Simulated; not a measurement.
# Gd2Ni4, r2SCAN: a self-consistent calculation at fixed positions

Program: an electronic-structure code (development build), plane waves with its own PAW datasets. The cell is a known structure type with other elements put in, at an estimated volume. It was generated, and needn't be a real material.

## Input

Lengths are in Å, energies in eV and positions fractional. Keys for the starting density, mixing and convergence are left out.

```yaml
crystal:
  lattice:
    - [0.0, 3.617805, 3.617805]
    - [3.617805, 0.0, 3.617805]
    - [3.617805, 3.617805, 0.0]
  atoms:
    - { symbol: Gd, position: [0.0, 0.0, 0.0] }
    - { symbol: Gd, position: [0.25, 0.25, 0.25] }
    - { symbol: Ni, position: [0.625, 0.625, 0.625] }
    - { symbol: Ni, position: [0.125, 0.625, 0.625] }
    - { symbol: Ni, position: [0.625, 0.625, 0.125] }
    - { symbol: Ni, position: [0.625, 0.125, 0.625] }
kpoints:
  mp_grid: { grid: [4, 4, 4], shift: [0.0, 0.0, 0.0] }
magnetization:
  spin_polarized: false
scf:
  occupations: { method: fermi_dirac }
  lower_state_search: standard
hamiltonian:
  pseudopotentials: { kind: paw }
  xc: r2scan
basis:
  ecutwfc: 500
```

## Result

- Free energy: -42059.5235 eV per cell, -7009.9206 eV per atom (its zero depends on the PAW datasets)
- Energy extrapolated to zero smearing: -42059.3266 eV per cell
- Valence electrons: 108
- k-points at the start of the run: 36 (the crystal's symmetry wasn't imposed)
- Spin: not polarised

Electrons near each atom are the smooth valence density's integral over a sphere (radii in Å: Gd 1.40, Ni 1.38). The spheres may overlap, only waves up to 11 Å⁻¹ are summed, and the values aren't ionic charges.

| Atom | Electrons |
|---|---|
| Gd 1 | 16.04 |
| Gd 2 | 16.04 |
| Ni 3 | 17.76 |
| Ni 4 | 17.76 |
| Ni 5 | 17.76 |
| Ni 6 | 17.76 |

Long-wave Fourier components of the smooth valence density, as its integral over the cell times exp(-iG·r), in electrons:

| h k l | d, Å | Re | Im |
|---|---|---|---|
| 1 1 1 | 4.178 | -8.68 | -8.68 |
| 0 0 1 | 4.178 | -8.68 | 8.68 |
| 0 1 0 | 4.178 | -8.68 | 8.68 |
| 1 0 0 | 4.178 | -8.68 | 8.68 |
| 1 1 2 | 2.558 | 18.1 | 0.00 |
| 1 -1 0 | 2.558 | 18.1 | 0.00 |
| 0 1 -1 | 2.558 | 18.1 | 0.00 |
| 1 0 -1 | 2.558 | 18.1 | 0.00 |
| 1 2 1 | 2.558 | 18.1 | 0.00 |
| 2 1 1 | 2.558 | 18.1 | 0.00 |
| 0 1 2 | 2.182 | 23.4 | 23.4 |
| 0 2 1 | 2.182 | 23.4 | 23.4 |
| 1 0 2 | 2.182 | 23.4 | 23.4 |
| 1 2 2 | 2.182 | 23.4 | -23.4 |

This state isn't known to be the ground state.
